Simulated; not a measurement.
# Tm2, PBE: a self-consistent calculation at fixed positions

Program: an electronic-structure code (development build), plane waves with its own PAW datasets. The cell matches entry 1540058 of the Crystallography Open Database, at 0.977 times its volume per atom.

## Input

Lengths are in Å, energies in eV and positions fractional. Keys for the starting density, mixing and convergence are left out.

```yaml
crystal:
  lattice:
    - [1.757707, 3.044437, 0.0]
    - [-1.757707, 3.044437, 0.0]
    - [0.0, 0.0, 5.52805]
  atoms:
    - { symbol: Tm, position: [0.3333, 0.3334, 0.25] }
    - { symbol: Tm, position: [0.6666, 0.6667, 0.75] }
kpoints:
  mp_grid: { grid: [6, 6, 3], shift: [0.0, 0.0, 0.0] }
magnetization:
  spin_polarized: false
scf:
  occupations: { method: fermi_dirac }
  lower_state_search: "off"
hamiltonian:
  pseudopotentials: { kind: paw }
  xc: pbe
basis:
  ecutwfc: 420
```

## Result

- Free energy: -25822.8140 eV per cell, -12911.4070 eV per atom (its zero depends on the PAW datasets)
- Energy extrapolated to zero smearing: -25822.4653 eV per cell
- Valence electrons: 46
- k-points at the start of the run: 26
- Spin: not polarised

Electrons near each atom are the smooth valence density's integral over a sphere (radii in Å: Tm 1.40). The spheres may overlap, only waves up to 11 Å⁻¹ are summed, and the values aren't ionic charges.

| Atom | Electrons |
|---|---|
| Tm 1 | 20.95 |
| Tm 2 | 20.95 |

Long-wave Fourier components of the smooth valence density, as its integral over the cell times exp(-iG·r), in electrons:

| h k l | d, Å | Re | Im |
|---|---|---|---|
| 0 1 0 | 3.044 | -15.8 | 0.00 |
| 1 0 0 | 3.044 | -15.8 | 0.00 |
| 1 1 0 | 3.044 | -15.8 | 0.00 |
| 0 0 2 | 2.764 | -30.0 | 0.00 |
| 0 1 1 | 2.667 | -25.4 | 0.01 |
| 0 1 -1 | 2.667 | 25.4 | -0.01 |
| 1 0 1 | 2.667 | -25.4 | -0.01 |
| 1 0 -1 | 2.667 | 25.4 | 0.01 |
| 1 1 1 | 2.667 | 25.4 | 0.00 |
| 1 1 -1 | 2.667 | -25.4 | 0.00 |
| 0 1 2 | 2.046 | 12.0 | 0.00 |
| 0 1 -2 | 2.046 | 12.0 | 0.00 |
| 1 0 2 | 2.046 | 12.0 | 0.00 |
| 1 0 -2 | 2.046 | 12.0 | 0.00 |

This state isn't known to be the ground state.
